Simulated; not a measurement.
# Ni5Gd, PBE: a self-consistent calculation at fixed positions

Program: an electronic-structure code (development build), plane waves with its own PAW datasets. The cell is a known structure type with other elements put in, at an estimated volume. It was generated, and needn't be a real material.

## Input

Lengths are in Å, energies in eV and positions fractional. Keys for the starting density, mixing and convergence are left out.

```yaml
crystal:
  lattice:
    - [4.915453, 0.0, 0.0]
    - [-2.457726, 4.256907, 0.0]
    - [0.0, 0.0, 4.034276]
  atoms:
    - { symbol: Ni, position: [0.5, 0.0, 0.5] }
    - { symbol: Ni, position: [0.5, 0.5, 0.5] }
    - { symbol: Ni, position: [0.0, 0.5, 0.5] }
    - { symbol: Gd, position: [0.0, 0.0, 0.0] }
    - { symbol: Ni, position: [0.3333, 0.6667, 0.0] }
    - { symbol: Ni, position: [0.6666, 0.3333, 0.0] }
kpoints:
  mp_grid: { grid: [4, 4, 5], shift: [0.0, 0.0, 0.0] }
magnetization:
  spin_polarized: false
scf:
  occupations: { method: fermi_dirac }
  lower_state_search: "off"
hamiltonian:
  pseudopotentials: { kind: paw }
  xc: pbe
basis:
  ecutwfc: 420
```

## Result

- Free energy: -38525.4895 eV per cell, -6420.9149 eV per atom (its zero depends on the PAW datasets)
- Energy extrapolated to zero smearing: -38524.9352 eV per cell
- Valence electrons: 108
- k-points at the start of the run: 21
- Spin: not polarised

Electrons near each atom are the smooth valence density's integral over a sphere (radii in Å: Ni 1.38, Gd 1.40). The spheres may overlap, only waves up to 11 Å⁻¹ are summed, and the values aren't ionic charges.

| Atom | Electrons |
|---|---|
| Ni 1 | 17.83 |
| Ni 2 | 17.82 |
| Ni 3 | 17.82 |
| Gd 4 | 15.89 |
| Ni 5 | 17.83 |
| Ni 6 | 17.83 |

Long-wave Fourier components of the smooth valence density, as its integral over the cell times exp(-iG·r), in electrons:

| h k l | d, Å | Re | Im |
|---|---|---|---|
| 1 0 0 | 4.257 | -17.7 | 0.00 |
| 1 -1 0 | 4.257 | -17.7 | 0.00 |
| 0 1 0 | 4.257 | -17.7 | 0.00 |
| 0 0 1 | 4.034 | -2.26 | 0.00 |
| 1 0 1 | 2.928 | 10.3 | 0.00 |
| 1 0 -1 | 2.928 | 10.3 | 0.00 |
| 1 -1 1 | 2.928 | 10.3 | 0.00 |
| 1 -1 -1 | 2.928 | 10.3 | 0.00 |
| 0 1 1 | 2.928 | 10.3 | 0.00 |
| 0 1 -1 | 2.928 | 10.3 | 0.00 |
| 2 -1 0 | 2.458 | 20.7 | 0.02 |
| 1 1 0 | 2.458 | 20.7 | 0.01 |
| 1 -2 0 | 2.458 | 20.7 | 0.01 |
| 2 0 0 | 2.128 | 29.1 | -0.01 |

This state isn't known to be the ground state.
